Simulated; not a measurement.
# SrCrO3, a composed functional: a self-consistent calculation at fixed positions

Program: an electronic-structure code (development build), plane waves with its own PAW datasets. The cell is a known structure type with other elements put in, at an estimated volume. It was generated, and needn't be a real material.

## Input

Lengths are in Å, energies in eV and positions fractional. Keys for the starting density, mixing and convergence are left out.

```yaml
crystal:
  lattice:
    - [-3.87087271, 0.0, 0.0]
    - [0.0, -2.75751573, 2.76728336]
    - [0.0, 2.75751573, 2.76728336]
  atoms:
    - { symbol: Sr, position: [0.0, 0.0, 0.0], spin: 0.0 }
    - { symbol: Cr, position: [0.5, 0.517, 0.517], spin: 2.1 }
    - { symbol: O, position: [0.0, 0.489, 0.489], spin: 0.0 }
    - { symbol: O, position: [0.5, 0.99233, 0.50453], spin: 0.0 }
    - { symbol: O, position: [0.5, 0.50453, 0.99233], spin: 0.0 }
  symmetry: { detect: false, time_reversal: true }
kpoints:
  mp_grid: { grid: [3, 3, 3], shift: [0, 0, 0] }
magnetization:
  spin_polarized: true
scf:
  occupations: { method: fermi_dirac }
hamiltonian:
  pseudopotentials: { kind: paw }
  xc:
    exchange: hjs_pbesol
    correlation: pbesol
    exx: { coeff: 0.172, omega: 0.212 }
basis:
  ecutwfc: 420
```

## Result

The hybrid ran on the mesh above. Its free energy and density were then corrected to a 5×5×5 mesh, by adding the change that a PBEsol run showed between the two meshes.

- Free energy: -8548.6836 eV per cell, -1709.7367 eV per atom (its zero depends on the PAW datasets)
- Valence electrons: 42
- k-points at the start of the run: 14
- Spin: collinear
- Total spin moment of the cell: about 2.0 μB

Electrons near each atom are the smooth valence density's integral over a sphere (radii in Å: Sr 1.40, Cr 1.40, O 0.95). The spheres may overlap, only waves up to 11 Å⁻¹ are summed, and the values aren't ionic charges. The spin moments are the program's own, from other spheres that don't overlap.

| Atom | Electrons | Spin moment, μB |
|---|---|---|
| Sr 1 | 8.04 | 0.00 |
| Cr 2 | 14.37 | 1.65 |
| O 3 | 5.70 | -0.01 |
| O 4 | 5.70 | 0.00 |
| O 5 | 5.70 | 0.00 |

Long-wave Fourier components of the smooth valence density, as the integral over the cell of the density times exp(-iG·r), in electrons:

| h k l | d, Å | Re | Im |
|---|---|---|---|
| 0 0 1 | 3.907 | -9.57 | 1.18 |
| 0 1 0 | 3.907 | -9.57 | 1.18 |
| 1 0 0 | 3.871 | -9.62 | 0.00 |
| 0 1 1 | 2.767 | 8.29 | -1.46 |
| 0 1 -1 | 2.757 | 8.59 | 0.00 |
| 1 0 1 | 2.750 | 8.51 | -1.57 |
| 1 0 -1 | 2.750 | 8.43 | 1.56 |
| 1 1 0 | 2.750 | 8.43 | -1.56 |
| 1 -1 0 | 2.750 | 8.51 | 1.57 |
| 1 1 1 | 2.251 | 6.31 | 2.22 |
| 1 -1 -1 | 2.251 | 6.31 | -2.22 |
| 1 1 -1 | 2.246 | 6.13 | 0.00 |
| 1 -1 1 | 2.246 | 6.12 | 0.00 |
| 0 0 2 | 1.953 | 17.0 | -0.82 |

This state isn't known to be the ground state. The atoms' spin moments are those before the correction to the finer mesh. A hybrid can settle in a wrong state on a partly filled d or f shell, so these values are doubtful.
